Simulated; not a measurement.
# LaSi3Ir, PBE: a self-consistent calculation at fixed positions

Program: an electronic-structure code (development build), plane waves with its own PAW datasets. The cell is strained, with displaced atoms. It was generated, and needn't be a real material.

## Input

Lengths are in Å, energies in eV and positions fractional. Keys for the starting density, mixing and convergence are left out.

```yaml
crystal:
  lattice:
    - [-0.012093, 4.313936, -0.001801]
    - [4.307442, -0.012093, 0.004987]
    - [2.141945, 2.152991, -4.958139]
  atoms:
    - { symbol: La, position: [0.956378, 0.97942, 0.015459] }
    - { symbol: Si, position: [0.779162, 0.229724, 0.476544] }
    - { symbol: Si, position: [0.238793, 0.706655, 0.532523] }
    - { symbol: Ir, position: [0.625748, 0.622307, 0.688284] }
    - { symbol: Si, position: [0.403892, 0.393216, 0.176935] }
kpoints:
  mp_grid: { grid: [5, 5, 4], shift: [0.5, 0.5, 0.0] }
magnetization:
  spin_polarized: false
scf:
  occupations: { method: fermi_dirac }
  lower_state_search: "off"
hamiltonian:
  pseudopotentials: { kind: paw }
  xc: pbe
basis:
  ecutwfc: 420
```

## Result

- Free energy: -20096.5417 eV per cell, -4019.3083 eV per atom (its zero depends on the PAW datasets)
- Energy extrapolated to zero smearing: -20096.5077 eV per cell
- Valence electrons: 40
- k-points at the start of the run: 51
- Spin: not polarised

Electrons near each atom are the smooth valence density's integral over a sphere (radii in Å: La 1.40, Si 1.40, Ir 1.40). The spheres may overlap, only waves up to 11 Å⁻¹ are summed, and the values aren't ionic charges.

| Atom | Electrons |
|---|---|
| La 1 | 8.26 |
| Si 2 | 3.58 |
| Si 3 | 3.82 |
| Ir 4 | 16.46 |
| Si 5 | 3.46 |

Long-wave Fourier components of the smooth valence density, as its integral over the cell times exp(-iG·r), in electrons:

| h k l | d, Å | Re | Im |
|---|---|---|---|
| 0 0 1 | 4.960 | -1.79 | 9.96 |
| 1 0 1 | 3.957 | -0.53 | -9.50 |
| 1 0 0 | 3.955 | -4.21 | 9.32 |
| 0 1 0 | 3.954 | -4.87 | 8.14 |
| 0 1 1 | 3.948 | -0.85 | -10.6 |
| 1 -1 0 | 3.057 | 13.2 | 0.93 |
| 1 1 1 | 3.040 | 12.0 | 5.13 |
| 0 1 -1 | 2.626 | 11.3 | 3.52 |
| 1 0 2 | 2.625 | 11.4 | 0.90 |
| 1 0 -1 | 2.623 | 10.5 | 3.74 |
| 0 1 2 | 2.620 | 12.0 | 0.64 |
| 1 -1 1 | 2.605 | 1.37 | 7.08 |
| 1 -1 -1 | 2.600 | 1.02 | -6.79 |
| 1 1 0 | 2.593 | 4.22 | -6.51 |

This state isn't known to be the ground state.
